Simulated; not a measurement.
# Ga2Ag2W2O2, PBEsol: a self-consistent calculation at fixed positions

Program: an electronic-structure code (development build), plane waves with its own PAW datasets. The cell is a known structure type with other elements put in, at an estimated volume. It was generated, and needn't be a real material.

## Input

Lengths are in Å, energies in eV and positions fractional. Keys for the starting density, mixing and convergence are left out.

```yaml
crystal:
  lattice:
    - [3.50140276, 0.0, 0.0]
    - [0.0, 3.50140276, 0.0]
    - [0.0, 0.0, 9.73637934]
  atoms:
    - { symbol: Ga, position: [0.25, 0.25, 0.8912] }
    - { symbol: Ga, position: [0.75, 0.75, 0.1088] }
    - { symbol: Ag, position: [0.25, 0.25, 0.3447] }
    - { symbol: Ag, position: [0.75, 0.75, 0.6553] }
    - { symbol: W, position: [0.25, 0.25, 0.596], spin: 1, spin_axis: [-0.00238, 0.93625, -0.35132] }
    - { symbol: W, position: [0.75, 0.75, 0.404], spin: 1, spin_axis: [0.29096, 0.78161, 0.55175] }
    - { symbol: O, position: [0.75, 0.25, 0.0] }
    - { symbol: O, position: [0.25, 0.75, 0.0] }
kpoints:
  mp_grid: { grid: [5, 5, 2], shift: [0.0, 0.0, 0.0] }
magnetization:
  noncollinear: true
  spin_orbit: false
scf:
  occupations: { method: fermi_dirac }
hamiltonian:
  pseudopotentials: { kind: paw }
  xc: pbesol
basis:
  ecutwfc: 420
```

## Result

- Free energy: -44157.9234 eV per cell, -5519.7404 eV per atom (its zero depends on the PAW datasets)
- Energy extrapolated to zero smearing: -44157.7836 eV per cell
- Valence electrons: 104
- k-points at the start of the run: 12
- Spin: spinor wavefunctions, with every site's spin moment under 0.01 μB

Electrons near each atom are the smooth valence density's integral over a sphere (radii in Å: Ga 1.40, Ag 1.40, W 1.40, O 0.95). The spheres may overlap, only waves up to 11 Å⁻¹ are summed, and the values aren't ionic charges.

| Atom | Electrons |
|---|---|
| Ga 1 | 12.30 |
| Ga 2 | 12.30 |
| Ag 3 | 18.68 |
| Ag 4 | 18.68 |
| W 5 | 12.48 |
| W 6 | 12.48 |
| O 7 | 5.70 |
| O 8 | 5.70 |

Long-wave Fourier components of the smooth valence density, as its integral over the cell times exp(-iG·r), in electrons:

| h k l | d, Å | Re | Im |
|---|---|---|---|
| 0 0 1 | 9.736 | -10.9 | 0.00 |
| 0 0 2 | 4.868 | 11.0 | 0.00 |
| 0 1 1 | 3.295 | -0.94 | 0.00 |
| 0 1 -1 | 3.295 | 0.94 | 0.00 |
| 1 0 1 | 3.295 | -0.94 | 0.00 |
| 1 0 -1 | 3.295 | 0.94 | 0.00 |
| 0 0 3 | 3.245 | 30.2 | 0.00 |
| 0 1 2 | 2.842 | 26.9 | 0.00 |
| 0 1 -2 | 2.842 | -26.9 | 0.00 |
| 1 0 2 | 2.842 | 26.9 | 0.00 |
| 1 0 -2 | 2.842 | -26.9 | 0.00 |
| 1 1 0 | 2.476 | -40.9 | 0.00 |
| 1 -1 0 | 2.476 | 40.9 | 0.00 |
| 0 0 4 | 2.434 | -30.3 | 0.00 |

This state isn't known to be the ground state.
